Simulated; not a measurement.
# Te2Li2As, PBE: a self-consistent calculation at fixed positions

Program: an electronic-structure code (development build), plane waves with its own PAW datasets. The cell is a crystal's, with a point defect. It was generated, and needn't be a real material.

## Input

Lengths are in Å, energies in eV and positions fractional. Keys for the starting density, mixing and convergence are left out.

```yaml
crystal:
  lattice:
    - [4.559734, 0.059134, 0.123475]
    - [0.059134, 4.351684, -0.062754]
    - [0.196912, -0.100076, 7.150474]
  atoms:
    - { symbol: Te, position: [0.221596, 0.286232, 0.200581] }
    - { symbol: Te, position: [0.783583, 0.716025, 0.773357] }
    - { symbol: Li, position: [0.766058, 0.228821, 0.984527] }
    - { symbol: Li, position: [0.268837, 0.783952, 0.973808] }
    - { symbol: As, position: [0.241365, 0.281617, 0.672087] }
kpoints:
  mp_grid: { grid: [4, 4, 3], shift: [0.0, 0.5, 0.0] }
magnetization:
  spin_polarized: false
scf:
  occupations: { method: fermi_dirac }
  lower_state_search: "off"
hamiltonian:
  pseudopotentials: { kind: paw }
  xc: pbe
basis:
  ecutwfc: 420
```

## Result

- Free energy: -19226.5366 eV per cell, -3845.3073 eV per atom (its zero depends on the PAW datasets)
- Energy extrapolated to zero smearing: -19226.4848 eV per cell
- Valence electrons: 53
- k-points at the start of the run: 24
- Spin: not polarised

Electrons near each atom are the smooth valence density's integral over a sphere (radii in Å: Te 1.40, Li 1.40, As 1.40). The spheres may overlap, only waves up to 11 Å⁻¹ are summed, and the values aren't ionic charges.

| Atom | Electrons |
|---|---|
| Te 1 | 14.06 |
| Te 2 | 14.08 |
| Li 3 | 2.84 |
| Li 4 | 2.84 |
| As 5 | 13.57 |

Long-wave Fourier components of the smooth valence density, as its integral over the cell times exp(-iG·r), in electrons:

| h k l | d, Å | Re | Im |
|---|---|---|---|
| 0 0 1 | 7.140 | 5.24 | 13.1 |
| 1 0 0 | 4.553 | 5.43 | -12.4 |
| 0 1 0 | 4.349 | -6.90 | -11.8 |
| 1 0 1 | 3.939 | -10.8 | 4.54 |
| 0 1 -1 | 3.764 | 12.0 | 5.17 |
| 1 0 -1 | 3.747 | 11.7 | 2.55 |
| 0 1 1 | 3.667 | -10.5 | 1.55 |
| 0 0 2 | 3.570 | -21.2 | -11.3 |
| 1 1 0 | 3.189 | -26.2 | 1.37 |
| 1 -1 0 | 3.102 | 23.9 | 2.61 |
| 1 1 1 | 2.931 | 3.18 | -9.54 |
| 1 -1 1 | 2.908 | 0.79 | 7.79 |
| 1 1 -1 | 2.894 | 4.56 | 7.33 |
| 1 0 2 | 2.888 | -19.0 | 3.38 |

This state isn't known to be the ground state.
